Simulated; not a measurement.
# Pt2Ba2, PBEsol: a self-consistent calculation at fixed positions

Program: an electronic-structure code (development build), plane waves with its own PAW datasets. The cell matches entry 4113101 of the Crystallography Open Database, at 0.989 times its volume per atom.

## Input

Lengths are in Å, energies in eV and positions fractional. Keys for the starting density, mixing and convergence are left out.

```yaml
crystal:
  lattice:
    - [2.519557, 4.364, 0.0]
    - [-2.519557, 4.364, 0.0]
    - [0.0, 0.0, 5.400829]
  atoms:
    - { symbol: Pt, position: [0.0, 0.0, 0.0] }
    - { symbol: Pt, position: [0.0, 0.0, 0.5] }
    - { symbol: Ba, position: [0.3333, 0.3334, 0.25] }
    - { symbol: Ba, position: [0.6666, 0.6667, 0.75] }
kpoints:
  mp_grid: { grid: [4, 4, 4], shift: [0.0, 0.0, 0.0] }
magnetization:
  spin_polarized: false
scf:
  occupations: { method: fermi_dirac }
  lower_state_search: "off"
hamiltonian:
  pseudopotentials: { kind: paw }
  xc: pbesol
basis:
  ecutwfc: 420
```

## Result

- Free energy: -36495.7922 eV per cell, -9123.9480 eV per atom (its zero depends on the PAW datasets)
- Energy extrapolated to zero smearing: -36495.7667 eV per cell
- Valence electrons: 56
- k-points at the start of the run: 21
- Spin: not polarised

Electrons near each atom are the smooth valence density's integral over a sphere (radii in Å: Pt 1.40, Ba 1.40). The spheres may overlap, only waves up to 11 Å⁻¹ are summed, and the values aren't ionic charges.

| Atom | Electrons |
|---|---|
| Pt 1 | 17.00 |
| Pt 2 | 17.00 |
| Ba 3 | 7.42 |
| Ba 4 | 7.42 |

Long-wave Fourier components of the smooth valence density, as its integral over the cell times exp(-iG·r), in electrons:

| h k l | d, Å | Re | Im |
|---|---|---|---|
| 0 1 0 | 4.364 | 22.6 | 0.00 |
| 1 0 0 | 4.364 | 22.6 | 0.00 |
| 1 1 0 | 4.364 | 22.6 | 0.00 |
| 0 1 1 | 3.394 | -7.31 | 0.00 |
| 0 1 -1 | 3.394 | 7.31 | 0.00 |
| 1 0 1 | 3.394 | -7.31 | 0.00 |
| 1 0 -1 | 3.394 | 7.31 | 0.00 |
| 1 1 1 | 3.394 | 7.31 | 0.00 |
| 1 1 -1 | 3.394 | -7.31 | 0.00 |
| 0 0 2 | 2.700 | 13.9 | 0.00 |
| 1 -1 0 | 2.520 | 22.4 | 0.00 |
| 1 2 0 | 2.520 | 22.4 | 0.00 |
| 2 1 0 | 2.520 | 22.4 | 0.00 |
| 0 1 2 | 2.296 | 17.6 | 0.00 |

This state isn't known to be the ground state.
